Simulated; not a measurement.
# C8Na8Be, r2SCAN: a self-consistent calculation at fixed positions

Program: an electronic-structure code (development build), plane waves with its own PAW datasets. The cell is a crystal's, with a point defect. It was generated, and needn't be a real material.

## Input

Lengths are in Å, energies in eV and positions fractional. Keys for the starting density, mixing and convergence are left out.

```yaml
crystal:
  lattice:
    - [-0.024738, 6.159184, 0.007349]
    - [5.678174, -3.10256, 0.108771]
    - [-0.842345, 3.071282, -9.329414]
  atoms:
    - { symbol: C, position: [0.370039, 0.944376, 0.800952] }
    - { symbol: C, position: [0.218152, 0.574598, 0.695208] }
    - { symbol: C, position: [0.654246, 0.060063, 0.18254] }
    - { symbol: C, position: [0.7878, 0.451986, 0.313876] }
    - { symbol: C, position: [0.140272, 0.856134, 0.658847] }
    - { symbol: C, position: [0.944401, 0.662146, 0.863187] }
    - { symbol: C, position: [0.838446, 0.172738, 0.376461] }
    - { symbol: C, position: [0.065117, 0.344193, 0.149495] }
    - { symbol: Na, position: [0.689467, 0.324521, 0.635726] }
    - { symbol: Na, position: [0.980112, 0.159876, 0.85802] }
    - { symbol: Na, position: [0.306662, 0.642826, 0.363203] }
    - { symbol: Na, position: [0.994192, 0.838268, 0.145469] }
    - { symbol: Na, position: [0.449857, 0.693305, 0.955761] }
    - { symbol: Na, position: [0.728062, 0.815829, 0.546468] }
    - { symbol: Na, position: [0.537535, 0.301966, 0.018292] }
    - { symbol: Na, position: [0.282693, 0.179202, 0.466689] }
    - { symbol: Be, position: [0.800461, 0.741658, 0.736461] }
kpoints:
  mp_grid: { grid: [4, 3, 2], shift: [0.0, 0.0, 0.5] }
magnetization:
  spin_polarized: false
scf:
  occupations: { method: fermi_dirac }
  lower_state_search: "off"
hamiltonian:
  pseudopotentials: { kind: paw }
  xc: r2scan
total_charge: 1
basis:
  ecutwfc: 500
```

## Result

- Free energy: -13988.5265 eV per cell, -822.8545 eV per atom (its zero depends on the PAW datasets)
- Energy extrapolated to zero smearing: -13988.4495 eV per cell
- Valence electrons: 105
- k-points at the start of the run: 12
- Spin: not polarised

Electrons near each atom are the smooth valence density's integral over a sphere (radii in Å: C 1.06, Na 1.40, Be 1.31). The spheres may overlap, only waves up to 11 Å⁻¹ are summed, and the values aren't ionic charges.

| Atom | Electrons |
|---|---|
| C 1 | 3.11 |
| C 2 | 3.09 |
| C 3 | 3.05 |
| C 4 | 3.08 |
| C 5 | 3.30 |
| C 6 | 3.19 |
| C 7 | 3.09 |
| C 8 | 3.08 |
| Na 9 | 8.26 |
| Na 10 | 8.21 |
| Na 11 | 8.15 |
| Na 12 | 8.15 |
| Na 13 | 8.23 |
| Na 14 | 8.29 |
| Na 15 | 8.16 |
| Na 16 | 8.15 |
| Be 17 | 2.00 |

Long-wave Fourier components of the smooth valence density, as its integral over the cell times exp(-iG·r), in electrons:

| h k l | d, Å | Re | Im |
|---|---|---|---|
| 0 0 1 | 9.315 | -0.66 | 4.07 |
| 0 1 0 | 5.633 | 1.20 | 0.69 |
| 1 -1 1 | 5.278 | 1.51 | 0.65 |
| 1 0 0 | 5.250 | 0.08 | 2.42 |
| 1 -1 0 | 5.139 | 0.37 | 0.14 |
| 1 0 1 | 5.101 | -1.98 | -1.43 |
| 0 1 -1 | 5.070 | 0.06 | -1.00 |
| 0 0 2 | 4.657 | 8.27 | 1.21 |
| 0 1 1 | 4.605 | -0.81 | 2.51 |
| 1 -1 2 | 4.190 | -3.35 | -2.43 |
| 1 0 -1 | 4.182 | 3.70 | 0.93 |
| 1 -1 -1 | 3.987 | -1.81 | 0.63 |
| 1 0 2 | 3.964 | -3.87 | -2.08 |
| 0 1 -2 | 3.797 | -1.00 | -0.39 |

This state isn't known to be the ground state.
